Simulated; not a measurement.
# Eu2S4Rb2, PBE: a self-consistent calculation at fixed positions

Program: an electronic-structure code (development build), plane waves with its own PAW datasets. The cell is strained, with displaced atoms. It was generated, and needn't be a real material.

## Input

Lengths are in Å, energies in eV and positions fractional. Keys for the starting density, mixing and convergence are left out.

```yaml
crystal:
  lattice:
    - [6.284071, 3.73962, 0.011784]
    - [-2.043398, 3.650779, -0.083235]
    - [2.182547, 1.119526, 7.797686]
  atoms:
    - { symbol: Eu, position: [0.017047, 0.487497, 0.498574] }
    - { symbol: Eu, position: [0.496925, 0.030104, 0.518716] }
    - { symbol: S, position: [0.263465, 0.494843, 0.699008] }
    - { symbol: S, position: [0.782216, 0.027189, 0.677784] }
    - { symbol: S, position: [0.20245, 0.004986, 0.317983] }
    - { symbol: S, position: [0.710414, 0.496112, 0.302728] }
    - { symbol: Rb, position: [0.015904, 0.967408, 0.993988] }
    - { symbol: Rb, position: [0.572509, 0.513234, 0.015305] }
kpoints:
  mp_grid: { grid: [3, 4, 3], shift: [0.5, 0.0, 0.0] }
magnetization:
  spin_polarized: true
scf:
  occupations: { method: fermi_dirac, width: 0.107 }
hamiltonian:
  pseudopotentials: { kind: paw }
  xc: pbe
basis:
  ecutwfc: 420
```

## Result

- Free energy: -27688.0511 eV per cell, -3461.0064 eV per atom (its zero depends on the PAW datasets)
- Energy extrapolated to zero smearing: -27687.8996 eV per cell
- Valence electrons: 76
- k-points at the start of the run: 19
- Spin: collinear
- Total spin moment of the cell: about 12.0 μB

Electrons near each atom are the smooth valence density's integral over a sphere (radii in Å: Eu 1.40, S 1.32, Rb 1.40). The spheres may overlap, only waves up to 11 Å⁻¹ are summed, and the values aren't ionic charges. The spin moments are the program's own, from other spheres that don't overlap.

| Atom | Electrons | Spin moment, μB |
|---|---|---|
| Eu 1 | 14.76 | 6.22 |
| Eu 2 | 14.70 | 6.30 |
| S 3 | 5.36 | -0.13 |
| S 4 | 5.33 | -0.19 |
| S 5 | 5.35 | -0.17 |
| S 6 | 5.31 | -0.18 |
| Rb 7 | 7.47 | 0.00 |
| Rb 8 | 7.49 | -0.01 |

Long-wave Fourier components of the smooth valence density, as its integral over the cell times exp(-iG·r), in electrons:

| h k l | d, Å | Re | Im |
|---|---|---|---|
| 0 0 1 | 7.789 | -23.1 | 1.13 |
| 1 0 0 | 6.969 | 1.54 | 0.68 |
| 1 0 1 | 6.208 | 1.13 | 3.48 |
| 1 0 -1 | 4.555 | -0.67 | 4.08 |
| 0 1 0 | 4.180 | -0.37 | -2.68 |
| 1 0 2 | 3.945 | 2.30 | 4.70 |
| 0 0 2 | 3.895 | 22.7 | -3.20 |
| 0 1 -1 | 3.745 | -1.33 | 2.94 |
| 1 1 0 | 3.645 | -9.13 | 0.11 |
| 0 1 1 | 3.624 | 0.14 | 6.78 |
| 2 0 1 | 3.613 | -14.6 | -2.08 |
| 1 -1 0 | 3.527 | -9.46 | -3.30 |
| 2 0 0 | 3.484 | 17.1 | -8.43 |
| 1 1 1 | 3.470 | 16.8 | -5.95 |

This state isn't known to be the ground state.
